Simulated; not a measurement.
# Ta4Se8Ga, r2SCAN: a self-consistent calculation at fixed positions

Program: an electronic-structure code (development build), plane waves with its own PAW datasets. The cell is strained, with displaced atoms. It was generated, and needn't be a real material.

## Input

Lengths are in Å, energies in eV and positions fractional. Keys for the starting density, mixing and convergence are left out.

```yaml
crystal:
  lattice:
    - [-0.178021, 5.111105, 5.102399]
    - [5.186903, -0.105435, 5.029814]
    - [5.131964, 4.983581, -0.050497]
  atoms:
    - { symbol: Ta, position: [0.590331, 0.616, 0.59269] }
    - { symbol: Ta, position: [0.187125, 0.597206, 0.601095] }
    - { symbol: Ta, position: [0.59154, 0.618011, 0.197637] }
    - { symbol: Ta, position: [0.604664, 0.16817, 0.596173] }
    - { symbol: Se, position: [0.860026, 0.866863, 0.881689] }
    - { symbol: Se, position: [0.419161, 0.856717, 0.854163] }
    - { symbol: Se, position: [0.868996, 0.866849, 0.39521] }
    - { symbol: Se, position: [0.852665, 0.402075, 0.868416] }
    - { symbol: Se, position: [0.355469, 0.378304, 0.352413] }
    - { symbol: Se, position: [0.88887, 0.393444, 0.358185] }
    - { symbol: Se, position: [0.349496, 0.371882, 0.903484] }
    - { symbol: Se, position: [0.341684, 0.945149, 0.378186] }
    - { symbol: Ga, position: [0.986112, 0.027347, 0.001936] }
kpoints:
  mp_grid: { grid: [3, 3, 3], shift: [0.0, 0.5, 0.0] }
magnetization:
  spin_polarized: false
scf:
  occupations: { method: fermi_dirac }
  lower_state_search: "off"
hamiltonian:
  pseudopotentials: { kind: paw }
  xc: r2scan
basis:
  ecutwfc: 500
```

## Result

- Free energy: -87402.6412 eV per cell, -6723.2801 eV per atom (its zero depends on the PAW datasets)
- Energy extrapolated to zero smearing: -87402.5545 eV per cell
- Valence electrons: 193
- k-points at the start of the run: 14
- Spin: not polarised

Electrons near each atom are the smooth valence density's integral over a sphere (radii in Å: Ta 1.40, Se 1.40, Ga 1.40). The spheres may overlap, only waves up to 11 Å⁻¹ are summed, and the values aren't ionic charges.

| Atom | Electrons |
|---|---|
| Ta 1 | 11.40 |
| Ta 2 | 11.28 |
| Ta 3 | 11.37 |
| Ta 4 | 11.19 |
| Se 5 | 15.22 |
| Se 6 | 15.27 |
| Se 7 | 15.29 |
| Se 8 | 15.27 |
| Se 9 | 15.37 |
| Se 10 | 15.37 |
| Se 11 | 15.30 |
| Se 12 | 15.19 |
| Ga 13 | 12.28 |

Long-wave Fourier components of the smooth valence density, as its integral over the cell times exp(-iG·r), in electrons:

| h k l | d, Å | Re | Im |
|---|---|---|---|
| 1 0 0 | 6.084 | -10.1 | 9.52 |
| 0 1 0 | 5.972 | -9.62 | 9.08 |
| 0 0 1 | 5.889 | -9.80 | 6.36 |
| 1 1 1 | 5.814 | -5.06 | -7.25 |
| 0 1 1 | 5.243 | 5.68 | -0.80 |
| 1 0 1 | 5.096 | 10.5 | 0.90 |
| 1 1 0 | 5.090 | 4.31 | -0.36 |
| 1 -1 0 | 3.739 | 15.1 | 3.46 |
| 1 0 -1 | 3.696 | 14.3 | 6.38 |
| 1 2 1 | 3.610 | 13.7 | -1.27 |
| 2 1 1 | 3.608 | 13.8 | 2.15 |
| 0 1 -1 | 3.595 | 12.6 | -3.65 |
| 1 1 2 | 3.575 | 13.6 | -1.26 |
| 1 -1 -1 | 3.208 | 23.4 | 20.4 |

This state isn't known to be the ground state.
